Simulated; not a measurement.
# Ag2Cr2Se3, a composed functional: a self-consistent calculation at fixed positions

Program: an electronic-structure code (development build), plane waves with its own PAW datasets. The cell is a crystal's, with a point defect. It was generated, and needn't be a real material.

## Input

Lengths are in Å, energies in eV and positions fractional. Keys for the starting density, mixing and convergence are left out.

```yaml
crystal:
  lattice:
    - [5.64973, 3.096428, 0.045589]
    - [-1.881279, 3.093027, -0.027401]
    - [-1.812165, 1.010138, 6.841877]
  atoms:
    - { symbol: Ag, position: [0.073764, 0.78561, 0.453841] }
    - { symbol: Ag, position: [0.570715, 0.271438, 0.454511] }
    - { symbol: Cr, position: [0.998631, 0.979461, 0.014672] }
    - { symbol: Cr, position: [0.503764, 0.468324, 0.010935] }
    - { symbol: Se, position: [0.125086, 0.584221, 0.796159] }
    - { symbol: Se, position: [0.365169, 0.929846, 0.183625] }
    - { symbol: Se, position: [0.871788, 0.412837, 0.201125] }
kpoints:
  mp_grid: { grid: [3, 5, 3], shift: [0.0, 0.0, 0.5] }
magnetization:
  spin_polarized: false
scf:
  occupations: { method: fermi_dirac, width: 0.016 }
  lower_state_search: "off"
hamiltonian:
  pseudopotentials: { kind: paw }
  xc: { exchange: { rpbe: 0.22, pbe: 0.78 }, correlation: pbe }
total_charge: 2
basis:
  ecutwfc: 420
```

## Result

- Free energy: -38369.7195 eV per cell, -5481.3885 eV per atom (its zero depends on the PAW datasets)
- Energy extrapolated to zero smearing: -38369.7145 eV per cell
- Valence electrons: 112
- k-points at the start of the run: 23
- Spin: not polarised

Electrons near each atom are the smooth valence density's integral over a sphere (radii in Å: Ag 1.40, Cr 1.40, Se 1.40). The spheres may overlap, only waves up to 11 Å⁻¹ are summed, and the values aren't ionic charges.

| Atom | Electrons |
|---|---|
| Ag 1 | 17.96 |
| Ag 2 | 17.71 |
| Cr 3 | 13.17 |
| Cr 4 | 13.04 |
| Se 5 | 14.95 |
| Se 6 | 15.07 |
| Se 7 | 15.07 |

Long-wave Fourier components of the smooth valence density, as its integral over the cell times exp(-iG·r), in electrons:

| h k l | d, Å | Re | Im |
|---|---|---|---|
| 0 0 1 | 6.862 | 6.61 | -25.3 |
| 1 0 0 | 6.372 | 10.6 | -10.6 |
| 1 0 -1 | 5.037 | -7.21 | -11.7 |
| 1 0 1 | 4.372 | 10.9 | 4.79 |
| 0 1 0 | 3.510 | -8.32 | 3.91 |
| 0 1 1 | 3.484 | -9.72 | -9.10 |
| 0 0 2 | 3.431 | 15.6 | 2.52 |
| 1 0 -2 | 3.216 | -11.4 | 0.80 |
| 2 0 0 | 3.186 | 33.6 | -9.75 |
| 1 -1 -1 | 3.167 | 32.0 | 9.16 |
| 1 -1 0 | 3.086 | -19.8 | -32.5 |
| 1 1 0 | 3.062 | 25.4 | 12.9 |
| 2 0 -1 | 3.059 | -22.1 | 28.1 |
| 1 1 1 | 2.958 | -22.1 | -24.1 |

This state isn't known to be the ground state.
